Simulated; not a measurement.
# Fe4Pr2Ge4, PBE: a self-consistent calculation at fixed positions

Program: an electronic-structure code (development build), plane waves with its own PAW datasets. The cell is disordered. It was generated, and needn't be a real material.

## Input

Lengths are in Å, energies in eV and positions fractional. Keys for the starting density, mixing and convergence are left out.

```yaml
crystal:
  lattice:
    - [6.253342, 0.237054, -0.156279]
    - [-1.168422, 6.605686, -0.965093]
    - [0.834783, -0.993769, 4.86087]
  atoms:
    - { symbol: Fe, position: [0.760276, 0.728562, 0.007269] }
    - { symbol: Fe, position: [0.708738, 0.053714, 0.429814] }
    - { symbol: Fe, position: [0.403729, 0.190501, 0.798141] }
    - { symbol: Fe, position: [0.843968, 0.350621, 0.867914] }
    - { symbol: Pr, position: [0.984547, 0.708301, 0.461001] }
    - { symbol: Pr, position: [0.162931, 0.227674, 0.355074] }
    - { symbol: Ge, position: [0.606546, 0.41261, 0.529717] }
    - { symbol: Ge, position: [0.471275, 0.9321, 0.003267] }
    - { symbol: Ge, position: [0.432083, 0.691135, 0.496216] }
    - { symbol: Ge, position: [0.381967, 0.574613, 0.991302] }
kpoints:
  mp_grid: { grid: [3, 3, 4], shift: [0.5, 0.5, 0.5] }
magnetization:
  spin_polarized: false
scf:
  occupations: { method: cold, width: 0.1078 }
  lower_state_search: "off"
hamiltonian:
  pseudopotentials: { kind: paw }
  xc: pbe
basis:
  ecutwfc: 420
```

## Result

- Free energy: -48964.6164 eV per cell, -4896.4616 eV per atom (its zero depends on the PAW datasets)
- Energy extrapolated to zero smearing: -48964.6062 eV per cell
- Valence electrons: 146
- k-points at the start of the run: 18
- Spin: not polarised

Electrons near each atom are the smooth valence density's integral over a sphere (radii in Å: Fe 1.40, Pr 1.40, Ge 1.40). The spheres may overlap, only waves up to 11 Å⁻¹ are summed, and the values aren't ionic charges.

| Atom | Electrons |
|---|---|
| Fe 1 | 15.74 |
| Fe 2 | 15.65 |
| Fe 3 | 15.69 |
| Fe 4 | 15.34 |
| Pr 5 | 10.47 |
| Pr 6 | 10.47 |
| Ge 7 | 13.27 |
| Ge 8 | 13.16 |
| Ge 9 | 13.16 |
| Ge 10 | 13.25 |

Long-wave Fourier components of the smooth valence density, as the integral over the cell of the density times exp(-iG·r), in electrons:

| h k l | d, Å | Re | Im |
|---|---|---|---|
| 0 1 0 | 6.300 | -7.77 | 0.01 |
| 1 0 0 | 6.178 | -34.0 | 16.7 |
| 0 0 1 | 4.676 | 0.94 | 9.99 |
| 1 -1 0 | 4.625 | -2.02 | 3.99 |
| 0 1 -1 | 4.595 | -17.3 | 18.4 |
| 1 1 0 | 4.224 | -7.12 | -2.87 |
| 1 -1 1 | 4.003 | 17.8 | -7.24 |
| 1 0 1 | 3.909 | -5.56 | -11.6 |
| 1 0 -1 | 3.570 | -3.43 | 7.59 |
| 1 1 -1 | 3.436 | -29.2 | -16.3 |
| 0 1 1 | 3.253 | 12.4 | -0.18 |
| 0 2 -1 | 3.172 | 6.56 | 17.4 |
| 0 2 0 | 3.150 | -15.7 | -10.4 |
| 2 0 0 | 3.089 | -0.32 | 24.6 |

This state isn't known to be the ground state. Spin polarisation was switched off, and a magnetic state may lie much lower.
